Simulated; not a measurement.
# Ca4Si6Ag2, PBE: a self-consistent calculation at fixed positions

Program: an electronic-structure code (development build), plane waves with its own PAW datasets. The cell is a crystal's, with a point defect. It was generated, and needn't be a real material.

## Input

Lengths are in Å, energies in eV and positions fractional. Keys for the starting density, mixing and convergence are left out.

```yaml
crystal:
  lattice:
    - [-3.960466, 7.043361, 0.07195]
    - [4.074075, 0.10887, 4.25878]
    - [4.121821, 7.136591, 0.135292]
  atoms:
    - { symbol: Ca, position: [0.238547, 0.489351, 0.761141] }
    - { symbol: Ca, position: [0.742605, 0.524646, 0.237127] }
    - { symbol: Si, position: [0.248091, 0.523653, 0.237393] }
    - { symbol: Ca, position: [0.738378, 0.485964, 0.768745] }
    - { symbol: Si, position: [0.818156, 0.969134, 0.331462] }
    - { symbol: Si, position: [0.173773, 0.982913, 0.679752] }
    - { symbol: Ca, position: [0.694943, 0.041487, 0.123018] }
    - { symbol: Si, position: [0.335233, 0.011992, 0.818022] }
    - { symbol: Si, position: [0.190738, 0.039435, 0.124736] }
    - { symbol: Si, position: [0.838616, 0.997438, 0.832828] }
    - { symbol: Ag, position: [0.672743, 0.977281, 0.648126] }
    - { symbol: Ag, position: [0.331511, 0.025549, 0.338501] }
kpoints:
  mp_grid: { grid: [4, 4, 4], shift: [0.0, 0.5, 0.5] }
magnetization:
  spin_polarized: false
scf:
  occupations: { method: fermi_dirac }
  lower_state_search: "off"
hamiltonian:
  pseudopotentials: { kind: paw }
  xc: pbe
basis:
  ecutwfc: 420
```

## Result

- Free energy: -26259.6703 eV per cell, -2188.3059 eV per atom (its zero depends on the PAW datasets)
- Energy extrapolated to zero smearing: -26259.5907 eV per cell
- Valence electrons: 102
- k-points at the start of the run: 32
- Spin: not polarised

Electrons near each atom are the smooth valence density's integral over a sphere (radii in Å: Ca 1.40, Si 1.40, Ag 1.40). The spheres may overlap, only waves up to 11 Å⁻¹ are summed, and the values aren't ionic charges.

| Atom | Electrons |
|---|---|
| Ca 1 | 8.57 |
| Ca 2 | 8.57 |
| Si 3 | 2.72 |
| Ca 4 | 8.52 |
| Si 5 | 3.67 |
| Si 6 | 3.76 |
| Ca 7 | 9.25 |
| Si 8 | 3.68 |
| Si 9 | 3.47 |
| Si 10 | 3.59 |
| Ag 11 | 18.35 |
| Ag 12 | 18.36 |

Long-wave Fourier components of the smooth valence density, as its integral over the cell times exp(-iG·r), in electrons:

| h k l | d, Å | Re | Im |
|---|---|---|---|
| 1 0 1 | 7.086 | -3.88 | 5.93 |
| 0 1 1 | 5.507 | -16.1 | -10.9 |
| 1 0 0 | 5.372 | -15.4 | 10.7 |
| 1 -1 0 | 5.366 | -10.3 | -1.09 |
| 0 0 1 | 5.358 | -8.51 | 1.89 |
| 0 1 0 | 4.225 | 24.5 | -1.81 |
| 1 -1 -1 | 4.040 | 25.1 | 0.53 |
| 1 1 2 | 3.752 | 29.2 | 7.00 |
| 1 1 1 | 3.676 | -8.52 | 3.92 |
| 2 0 1 | 3.669 | 19.6 | -3.81 |
| 1 0 2 | 3.655 | 29.7 | -0.43 |
| 2 -1 1 | 3.620 | 22.8 | 3.78 |
| 1 -1 1 | 3.584 | -18.1 | 2.26 |
| 0 1 2 | 3.544 | 8.68 | -7.00 |

This state isn't known to be the ground state.
